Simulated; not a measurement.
# KAg2PSe4, r2SCAN: a self-consistent calculation at fixed positions

Program: an electronic-structure code (development build), plane waves with its own PAW datasets. The cell is a known structure type with other elements put in, then strained and with its atoms displaced. It was generated, and needn't be a real material.

## Input

Lengths are in Å, energies in eV and positions fractional. Keys for the starting density, mixing and convergence are left out.

```yaml
crystal:
  lattice:
    - [-3.481211, 3.43073, 4.102703]
    - [3.512783, -3.278901, 4.004854]
    - [3.488406, 3.286096, -3.979164]
  atoms:
    - { symbol: K, position: [0.50502, 0.500508, 0.999927] }
    - { symbol: Ag, position: [0.750666, 0.249506, 0.50681] }
    - { symbol: Ag, position: [0.258028, 0.753759, 0.506244] }
    - { symbol: P, position: [0.991798, 0.994271, 0.993411] }
    - { symbol: Se, position: [0.324817, 0.319669, 0.367101] }
    - { symbol: Se, position: [0.679033, 0.044116, 0.00355] }
    - { symbol: Se, position: [0.950046, 0.953256, 0.630252] }
    - { symbol: Se, position: [0.038007, 0.679613, 0.997357] }
kpoints:
  mp_grid: { grid: [4, 4, 4], shift: [0.0, 0.0, 0.5] }
magnetization:
  spin_polarized: false
scf:
  occupations: { method: fermi_dirac }
  lower_state_search: "off"
hamiltonian:
  pseudopotentials: { kind: paw }
  xc: r2scan
basis:
  ecutwfc: 500
```

## Result

- Free energy: -39425.1407 eV per cell, -4928.1426 eV per atom (its zero depends on the PAW datasets)
- Energy extrapolated to zero smearing: -39425.1406 eV per cell
- Valence electrons: 116
- k-points at the start of the run: 32
- Spin: not polarised

Electrons near each atom are the smooth valence density's integral over a sphere (radii in Å: K 1.40, Ag 1.40, P 1.39, Se 1.40). The spheres may overlap, only waves up to 11 Å⁻¹ are summed, and the values aren't ionic charges.

| Atom | Electrons |
|---|---|
| K 1 | 7.85 |
| Ag 2 | 18.05 |
| Ag 3 | 18.01 |
| P 4 | 5.72 |
| Se 5 | 15.22 |
| Se 6 | 15.31 |
| Se 7 | 15.36 |
| Se 8 | 15.37 |

Long-wave Fourier components of the smooth valence density, as its integral over the cell times exp(-iG·r), in electrons:

| h k l | d, Å | Re | Im |
|---|---|---|---|
| 0 1 0 | 5.317 | 11.6 | 0.33 |
| 1 0 -1 | 5.278 | 11.9 | 0.24 |
| 1 0 0 | 5.266 | 10.0 | 1.57 |
| 0 1 -1 | 5.078 | 10.5 | 0.76 |
| 0 0 1 | 4.850 | -13.2 | 1.22 |
| 1 -1 0 | 4.841 | -12.3 | -0.13 |
| 1 1 -1 | 4.052 | -29.8 | -0.33 |
| 1 -1 -1 | 3.501 | 4.32 | 0.27 |
| 1 -1 1 | 3.357 | 3.82 | -1.93 |
| 1 1 0 | 3.160 | 31.4 | 36.4 |
| 2 0 -1 | 3.140 | 32.4 | -36.9 |
| 0 2 -1 | 3.075 | 31.6 | -35.3 |
| 1 1 -2 | 3.062 | 30.6 | 37.1 |
| 0 1 1 | 2.924 | -11.6 | 22.0 |

This state isn't known to be the ground state.
